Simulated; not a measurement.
# Re2Br2Si2, a composed functional: a self-consistent calculation at fixed positions

Program: an electronic-structure code (development build), plane waves with its own PAW datasets. The cell is a known structure type with other elements put in, at an estimated volume. It was generated, and needn't be a real material.

## Input

Lengths are in Å, energies in eV and positions fractional. Keys for the starting density, mixing and convergence are left out.

```yaml
crystal:
  lattice:
    - [3.466454, 0.0, 0.0]
    - [0.0, 3.466454, 0.0]
    - [0.0, 0.0, 8.740475]
  atoms:
    - { symbol: Re, position: [0.75, 0.75, 0.73063] }
    - { symbol: Re, position: [0.25, 0.25, 0.26937] }
    - { symbol: Br, position: [0.25, 0.25, 0.9146] }
    - { symbol: Br, position: [0.75, 0.75, 0.0854] }
    - { symbol: Si, position: [0.75, 0.75, 0.4152] }
    - { symbol: Si, position: [0.25, 0.25, 0.5848] }
kpoints:
  mp_grid: { grid: [4, 4, 1], shift: [0, 0, 0] }
magnetization:
  spin_polarized: false
scf:
  occupations: { method: gaussian, width: 0.0252 }
hamiltonian:
  pseudopotentials: { kind: paw }
  xc: { preset: r2scan0, exx: 0.392 }
total_charge: -1
basis:
  ecutwfc: 500
```

## Result

The hybrid ran on the mesh above. Its free energy and density were then corrected to a 5×5×2 mesh, by adding the change that an r2SCAN run showed between the two meshes.

- Free energy: -28590.1431 eV per cell, -4765.0239 eV per atom (its zero depends on the PAW datasets)
- Valence electrons: 53
- k-points at the start of the run: 6
- Spin: not polarised

Electrons near each atom are the smooth valence density's integral over a sphere (radii in Å: Re 1.40, Br 1.40, Si 1.40). The spheres may overlap, only waves up to 11 Å⁻¹ are summed, and the values aren't ionic charges.

| Atom | Electrons |
|---|---|
| Re 1 | 13.49 |
| Re 2 | 13.49 |
| Br 3 | 6.39 |
| Br 4 | 6.39 |
| Si 5 | 3.31 |
| Si 6 | 3.31 |

Long-wave Fourier components of the smooth valence density, as its integral over the cell times exp(-iG·r), in electrons:

| h k l | d, Å | Re | Im |
|---|---|---|---|
| 0 0 1 | 8.741 | 1.44 | 0.00 |
| 0 0 2 | 4.370 | -15.1 | 0.00 |
| 0 1 1 | 3.222 | -13.0 | 0.00 |
| 0 1 -1 | 3.222 | 13.0 | 0.00 |
| 1 0 1 | 3.222 | -13.0 | 0.00 |
| 1 0 -1 | 3.222 | 13.0 | 0.00 |
| 0 0 3 | 2.913 | 6.15 | 0.00 |
| 0 1 2 | 2.716 | 6.70 | 0.00 |
| 0 1 -2 | 2.716 | -6.70 | 0.00 |
| 1 0 2 | 2.716 | 6.70 | 0.00 |
| 1 0 -2 | 2.716 | -6.70 | 0.00 |
| 1 1 0 | 2.451 | -17.1 | 0.00 |
| 1 -1 0 | 2.451 | 17.1 | 0.00 |
| 1 1 1 | 2.360 | -0.70 | 0.00 |

This state isn't known to be the ground state.
